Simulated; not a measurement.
# Pb2In4O8, r2SCAN: a self-consistent calculation at fixed positions

Program: an electronic-structure code (development build), plane waves with its own PAW datasets. The cell is a known structure type with other elements put in, at an estimated volume. It was generated, and needn't be a real material.

## Input

Lengths are in Å, energies in eV and positions fractional. Keys for the starting density, mixing and convergence are left out.

```yaml
crystal:
  lattice:
    - [-9.030025, 0.0, 0.0]
    - [0.0, 0.0, 5.496995]
    - [0.0, 4.962038, 2.748497]
  atoms:
    - { symbol: Pb, position: [0.75, 0.9697, 0.0564] }
    - { symbol: Pb, position: [0.25, 0.0261, 0.9436] }
    - { symbol: In, position: [0.9476, 0.2871, 0.3452] }
    - { symbol: In, position: [0.0524, 0.6323, 0.6548] }
    - { symbol: In, position: [0.5524, 0.2871, 0.3452] }
    - { symbol: In, position: [0.4476, 0.6323, 0.6548] }
    - { symbol: O, position: [0.9405, 0.631, 0.3652] }
    - { symbol: O, position: [0.0595, 0.9962, 0.6348] }
    - { symbol: O, position: [0.5595, 0.631, 0.3652] }
    - { symbol: O, position: [0.4405, 0.9962, 0.6348] }
    - { symbol: O, position: [0.0, 0.3257, 0.0] }
    - { symbol: O, position: [0.5, 0.3257, 0.0] }
    - { symbol: O, position: [0.75, 0.1309, 0.3812] }
    - { symbol: O, position: [0.25, 0.5121, 0.6188] }
kpoints:
  mp_grid: { grid: [2, 4, 4], shift: [0.5, 0.0, 0.5] }
magnetization:
  spin_polarized: false
scf:
  occupations: { method: fermi_dirac }
  lower_state_search: "off"
hamiltonian:
  pseudopotentials: { kind: paw }
  xc: r2scan
basis:
  ecutwfc: 500
```

## Result

- Free energy: -50834.8408 eV per cell, -3631.0601 eV per atom (its zero depends on the PAW datasets)
- Energy extrapolated to zero smearing: -50834.8408 eV per cell
- Valence electrons: 128
- k-points at the start of the run: 6
- Spin: not polarised

Electrons near each atom are the smooth valence density's integral over a sphere (radii in Å: Pb 1.40, In 1.40, O 0.95). The spheres may overlap, only waves up to 11 Å⁻¹ are summed, and the values aren't ionic charges.

| Atom | Electrons |
|---|---|
| Pb 1 | 11.74 |
| Pb 2 | 11.74 |
| In 3 | 12.35 |
| In 4 | 12.35 |
| In 5 | 12.35 |
| In 6 | 12.35 |
| O 7 | 5.78 |
| O 8 | 5.78 |
| O 9 | 5.78 |
| O 10 | 5.78 |
| O 11 | 5.79 |
| O 12 | 5.79 |
| O 13 | 5.79 |
| O 14 | 5.79 |

Long-wave Fourier components of the smooth valence density, as its integral over the cell times exp(-iG·r), in electrons:

| h k l | d, Å | Re | Im |
|---|---|---|---|
| 0 0 1 | 4.962 | -14.8 | 0.00 |
| 0 1 0 | 4.809 | -0.79 | -9.53 |
| 0 1 1 | 4.809 | -0.79 | -9.53 |
| 2 0 0 | 4.515 | 26.7 | 0.00 |
| 1 0 1 | 4.349 | 30.2 | 0.00 |
| 1 0 -1 | 4.349 | -30.2 | 0.00 |
| 1 1 0 | 4.244 | 8.61 | 5.08 |
| 1 1 1 | 4.244 | -8.61 | -5.08 |
| 1 -1 0 | 4.244 | -8.61 | 5.08 |
| 1 -1 -1 | 4.244 | 8.61 | -5.08 |
| 2 0 1 | 3.340 | -22.3 | 0.00 |
| 2 0 -1 | 3.340 | -22.3 | 0.00 |
| 2 1 0 | 3.292 | -28.2 | -3.24 |
| 2 1 1 | 3.292 | -28.2 | -3.24 |

This state isn't known to be the ground state.
